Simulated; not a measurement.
# W2Cu2O8, PBE +U: a self-consistent calculation at fixed positions

Program: an electronic-structure code (development build), plane waves with its own PAW datasets. The cell matches entry 4000809 of the Crystallography Open Database, at 1.011 times its volume per atom.

## Input

Lengths are in Å, energies in eV and positions fractional. Keys for the starting density, mixing and convergence are left out.

```yaml
crystal:
  lattice:
    - [4.7253488, 0.0, 0.0]
    - [0.73362345, 5.81543096, 0.0]
    - [-0.21125561, -0.12596246, 4.89582469]
  atoms:
    - { symbol: W, position: [0.02117, 0.17347, 0.25421], spin: 1.0 }
    - { symbol: W, position: [0.97883, 0.82653, 0.74579], spin: -1.0 }
    - { symbol: Cu, position: [0.4953, 0.6601, 0.2453], spin: 1.0 }
    - { symbol: Cu, position: [0.5047, 0.3399, 0.7547], spin: -1.0 }
    - { symbol: O, position: [0.249, 0.3519, 0.4239] }
    - { symbol: O, position: [0.751, 0.6481, 0.5761] }
    - { symbol: O, position: [0.2162, 0.8811, 0.4276] }
    - { symbol: O, position: [0.7838, 0.1189, 0.5724] }
    - { symbol: O, position: [0.7362, 0.3801, 0.097] }
    - { symbol: O, position: [0.2638, 0.6199, 0.903] }
    - { symbol: O, position: [0.779, 0.9073, 0.0502] }
    - { symbol: O, position: [0.221, 0.0927, 0.9498] }
kpoints:
  mp_grid: { grid: [4, 3, 4], shift: [0.0, 0.0, 0.5] }
magnetization:
  spin_polarized: true
scf:
  occupations: { method: fermi_dirac }
hamiltonian:
  pseudopotentials: { kind: paw }
  xc: pbe
  hubbard:
    projectors: all-electron-ortho-atomic
    sites:
      - { species: Cu, l: d, u_eff: 5.01 }
      - { species: W, l: d, u_eff: 3.01 }
basis:
  ecutwfc: 420
```

## Result

- Free energy: -38550.0249 eV per cell, -3212.5021 eV per atom (its zero depends on the PAW datasets)
- Energy extrapolated to zero smearing: -38550.0247 eV per cell
- Valence electrons: 114
- k-points at the start of the run: 24
- Spin: collinear
- Total spin moment of the cell: about 0.0 μB

Electrons near each atom are the smooth valence density's integral over a sphere (radii in Å: W 1.40, Cu 1.40, O 0.95). The spheres may overlap, only waves up to 11 Å⁻¹ are summed, and the values aren't ionic charges. The spin moments are the program's own, from other spheres that don't overlap.

| Atom | Electrons | Spin moment, μB |
|---|---|---|
| W 1 | 13.60 | -0.01 |
| W 2 | 13.60 | 0.01 |
| Cu 3 | 18.76 | 0.68 |
| Cu 4 | 18.76 | -0.68 |
| O 5 | 5.80 | -0.04 |
| O 6 | 5.80 | 0.04 |
| O 7 | 5.79 | 0.04 |
| O 8 | 5.79 | -0.04 |
| O 9 | 5.78 | -0.01 |
| O 10 | 5.78 | 0.01 |
| O 11 | 5.78 | 0.00 |
| O 12 | 5.78 | 0.00 |

Long-wave Fourier components of the smooth valence density, as its integral over the cell times exp(-iG·r), in electrons:

| h k l | d, Å | Re | Im |
|---|---|---|---|
| 0 1 0 | 5.814 | -5.44 | 0.00 |
| 0 0 1 | 4.896 | 0.31 | 0.00 |
| 1 0 0 | 4.684 | -9.87 | 0.00 |
| 1 1 0 | 3.891 | 27.5 | 0.00 |
| 0 1 -1 | 3.793 | -8.09 | 0.00 |
| 0 1 1 | 3.698 | 8.11 | 0.00 |
| 1 0 -1 | 3.454 | 1.03 | 0.00 |
| 1 -1 0 | 3.445 | 28.3 | 0.00 |
| 1 0 1 | 3.320 | -5.31 | 0.00 |
| 1 1 -1 | 3.123 | 41.1 | 0.00 |
| 1 1 1 | 2.974 | -35.3 | 0.00 |
| 0 2 0 | 2.907 | -17.8 | 0.00 |
| 1 -1 -1 | 2.836 | -32.8 | 0.00 |
| 1 -1 1 | 2.799 | 31.3 | 0.00 |

This state isn't known to be the ground state.
